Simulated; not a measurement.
# Si2LuPtCu, r2SCAN: a self-consistent calculation at fixed positions

Program: an electronic-structure code (development build), plane waves with its own PAW datasets. The cell is a crystal's, with a point defect. It was generated, and needn't be a real material.

## Input

Lengths are in Å, energies in eV and positions fractional. Keys for the starting density, mixing and convergence are left out.

```yaml
crystal:
  lattice:
    - [0.04989, 4.201139, -0.054494]
    - [4.121962, 0.04989, -0.114973]
    - [2.225441, 2.19164, -5.209785]
  atoms:
    - { symbol: Si, position: [0.370537, 0.356254, 0.260881] }
    - { symbol: Si, position: [0.63245, 0.630656, 0.750164] }
    - { symbol: Lu, position: [0.999668, 0.987713, 0.009252] }
    - { symbol: Pt, position: [0.714188, 0.234701, 0.520621] }
    - { symbol: Cu, position: [0.240987, 0.750205, 0.517359] }
kpoints:
  mp_grid: { grid: [5, 5, 4], shift: [0.5, 0.0, 0.5] }
magnetization:
  spin_polarized: false
scf:
  occupations: { method: cold, width: 0.0109 }
  lower_state_search: "off"
hamiltonian:
  pseudopotentials: { kind: paw }
  xc: r2scan
basis:
  ecutwfc: 500
```

## Result

- Free energy: -35193.2748 eV per cell, -7038.6550 eV per atom (its zero depends on the PAW datasets)
- Energy extrapolated to zero smearing: -35193.2748 eV per cell
- Valence electrons: 70
- k-points at the start of the run: 50
- Spin: not polarised

Electrons near each atom are the smooth valence density's integral over a sphere (radii in Å: Si 1.40, Lu 1.40, Pt 1.40, Cu 1.40). The spheres may overlap, only waves up to 11 Å⁻¹ are summed, and the values aren't ionic charges.

| Atom | Electrons |
|---|---|
| Si 1 | 3.53 |
| Si 2 | 3.70 |
| Lu 3 | 22.68 |
| Pt 4 | 17.27 |
| Cu 5 | 18.78 |

Long-wave Fourier components of the smooth valence density, as its integral over the cell times exp(-iG·r), in electrons:

| h k l | d, Å | Re | Im |
|---|---|---|---|
| 0 0 1 | 5.118 | -10.8 | 2.58 |
| 1 0 1 | 3.919 | 18.9 | 1.89 |
| 0 1 1 | 3.893 | 15.3 | -2.40 |
| 1 0 0 | 3.852 | 14.8 | -3.13 |
| 0 1 0 | 3.749 | 18.1 | 4.41 |
| 1 1 1 | 2.974 | -6.06 | -0.95 |
| 1 -1 0 | 2.906 | -6.24 | -3.58 |
| 0 1 2 | 2.700 | 18.5 | 3.23 |
| 1 0 2 | 2.681 | 15.0 | -5.82 |
| 1 1 2 | 2.638 | 38.9 | -2.20 |
| 1 0 -1 | 2.616 | 17.6 | 5.55 |
| 0 1 -1 | 2.559 | 15.5 | -2.29 |
| 0 0 2 | 2.559 | 36.1 | -6.98 |
| 1 -1 -1 | 2.551 | 37.5 | 4.31 |

This state isn't known to be the ground state.
